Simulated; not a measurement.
# As2Hf2Be2, a composed functional: a self-consistent calculation at fixed positions

Program: an electronic-structure code (development build), plane waves with its own PAW datasets. The cell is a known structure type with other elements put in, at an estimated volume. It was generated, and needn't be a real material.

## Input

Lengths are in Å, energies in eV and positions fractional. Keys for the starting density, mixing and convergence are left out.

```yaml
crystal:
  lattice:
    - [3.934117, 0.0, 0.0]
    - [0.0, 3.934117, 0.0]
    - [0.0, 0.0, 6.526081]
  atoms:
    - { symbol: As, position: [0.0, 0.5, 0.7783] }
    - { symbol: As, position: [0.5, 0.0, 0.2217] }
    - { symbol: Hf, position: [0.0, 0.5, 0.353] }
    - { symbol: Hf, position: [0.5, 0.0, 0.647] }
    - { symbol: Be, position: [0.0, 0.0, 0.0] }
    - { symbol: Be, position: [0.5, 0.5, 0.0] }
kpoints:
  mp_grid: { grid: [5, 5, 3], shift: [0.5, 0.5, 0.0] }
magnetization:
  spin_polarized: false
scf:
  occupations: { method: fermi_dirac }
  lower_state_search: "off"
hamiltonian:
  pseudopotentials: { kind: paw }
  xc:
    exchange: { pbe: { weight: 1.0, kappa: 1.269, mu: 0.1119 } }
    correlation: { pbe: { weight: 1.0, beta: 0.0376 } }
basis:
  ecutwfc: 420
```

## Result

- Free energy: -40985.4526 eV per cell, -6830.9088 eV per atom (its zero depends on the PAW datasets)
- Energy extrapolated to zero smearing: -40985.3784 eV per cell
- Valence electrons: 86
- k-points at the start of the run: 12
- Spin: not polarised

Electrons near each atom are the smooth valence density's integral over a sphere (radii in Å: As 1.40, Hf 1.40, Be 1.31). The spheres may overlap, only waves up to 11 Å⁻¹ are summed, and the values aren't ionic charges.

| Atom | Electrons |
|---|---|
| As 1 | 14.28 |
| As 2 | 14.28 |
| Hf 3 | 23.91 |
| Hf 4 | 23.91 |
| Be 5 | 1.83 |
| Be 6 | 1.83 |

Long-wave Fourier components of the smooth valence density, as its integral over the cell times exp(-iG·r), in electrons:

| h k l | d, Å | Re | Im |
|---|---|---|---|
| 0 0 1 | 6.526 | -20.5 | 0.00 |
| 0 1 1 | 3.369 | 0.00 | 8.50 |
| 0 1 -1 | 3.369 | 0.00 | -8.50 |
| 1 0 1 | 3.369 | 0.00 | -8.50 |
| 1 0 -1 | 3.369 | 0.00 | 8.50 |
| 0 0 2 | 3.263 | -28.3 | 0.00 |
| 1 1 0 | 2.782 | -51.2 | 0.00 |
| 1 -1 0 | 2.782 | -51.2 | 0.00 |
| 1 1 1 | 2.559 | 16.0 | 0.00 |
| 1 1 -1 | 2.559 | 16.0 | 0.00 |
| 1 -1 1 | 2.559 | 16.0 | 0.00 |
| 1 -1 -1 | 2.559 | 16.0 | 0.00 |
| 0 1 2 | 2.512 | 0.00 | -35.3 |
| 0 1 -2 | 2.512 | 0.00 | 35.3 |

This state isn't known to be the ground state.
